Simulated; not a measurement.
# CdO6N3Be, r2SCAN: a self-consistent calculation at fixed positions

Program: an electronic-structure code (development build), plane waves with its own PAW datasets. The cell is a known structure type with other elements put in, then strained and with its atoms displaced. It was generated, and needn't be a real material.

## Input

Lengths are in Å, energies in eV and positions fractional. Keys for the starting density, mixing and convergence are left out.

```yaml
crystal:
  lattice:
    - [3.661877, 2.039797, 2.968501]
    - [-3.67296, 2.078882, 2.954279]
    - [0.028307, -4.22184, 3.035158]
  atoms:
    - { symbol: Cd, position: [0.09803, 0.102626, 0.091179] }
    - { symbol: O, position: [0.299386, 0.179587, 0.655631] }
    - { symbol: O, position: [0.662643, 0.293726, 0.174884] }
    - { symbol: O, position: [0.185963, 0.665009, 0.295155] }
    - { symbol: O, position: [0.901915, 0.204548, 0.709742] }
    - { symbol: O, position: [0.701236, 0.902676, 0.202499] }
    - { symbol: O, position: [0.204808, 0.705607, 0.902958] }
    - { symbol: "N", position: [0.087842, 0.134857, 0.586487] }
    - { symbol: "N", position: [0.583153, 0.089013, 0.121318] }
    - { symbol: "N", position: [0.133321, 0.582783, 0.078733] }
    - { symbol: Be, position: [0.629911, 0.639087, 0.616074] }
kpoints:
  mp_grid: { grid: [4, 4, 4], shift: [0.5, 0.5, 0.0] }
magnetization:
  spin_polarized: false
scf:
  occupations: { method: fermi_dirac, width: 0.0106 }
  lower_state_search: "off"
hamiltonian:
  pseudopotentials: { kind: paw }
  xc: r2scan
basis:
  ecutwfc: 500
```

## Result

- Free energy: -12909.9384 eV per cell, -1173.6308 eV per atom (its zero depends on the PAW datasets)
- Energy extrapolated to zero smearing: -12909.9367 eV per cell
- Valence electrons: 73
- k-points at the start of the run: 32
- Spin: not polarised

Electrons near each atom are the smooth valence density's integral over a sphere (radii in Å: Cd 1.40, O 0.95, N 1.02, Be 1.31). The spheres may overlap, only waves up to 11 Å⁻¹ are summed, and the values aren't ionic charges.

| Atom | Electrons |
|---|---|
| Cd 1 | 18.63 |
| O 2 | 6.15 |
| O 3 | 6.18 |
| O 4 | 6.01 |
| O 5 | 6.11 |
| O 6 | 6.06 |
| O 7 | 6.20 |
| N 8 | 6.58 |
| N 9 | 6.54 |
| N 10 | 6.48 |
| Be 11 | 0.76 |

Long-wave Fourier components of the smooth valence density, as its integral over the cell times exp(-iG·r), in electrons:

| h k l | d, Å | Re | Im |
|---|---|---|---|
| 0 0 1 | 5.199 | 19.3 | -13.8 |
| 0 1 0 | 5.151 | 18.2 | -15.1 |
| 1 0 0 | 5.135 | 17.9 | -14.8 |
| 1 0 1 | 3.688 | 10.1 | -3.69 |
| 1 -1 0 | 3.667 | 2.30 | 5.41 |
| 0 1 1 | 3.666 | 10.1 | -4.64 |
| 0 1 -1 | 3.653 | 2.49 | 3.58 |
| 1 0 -1 | 3.619 | 2.90 | -5.22 |
| 1 1 0 | 3.607 | 9.30 | -4.64 |
| 1 -1 1 | 3.012 | -0.74 | 2.58 |
| 1 1 1 | 2.985 | 12.3 | -2.07 |
| 1 -1 -1 | 2.981 | -1.35 | -1.50 |
| 1 1 -1 | 2.942 | -0.77 | 1.35 |
| 0 0 2 | 2.599 | -4.38 | -23.5 |

This state isn't known to be the ground state.
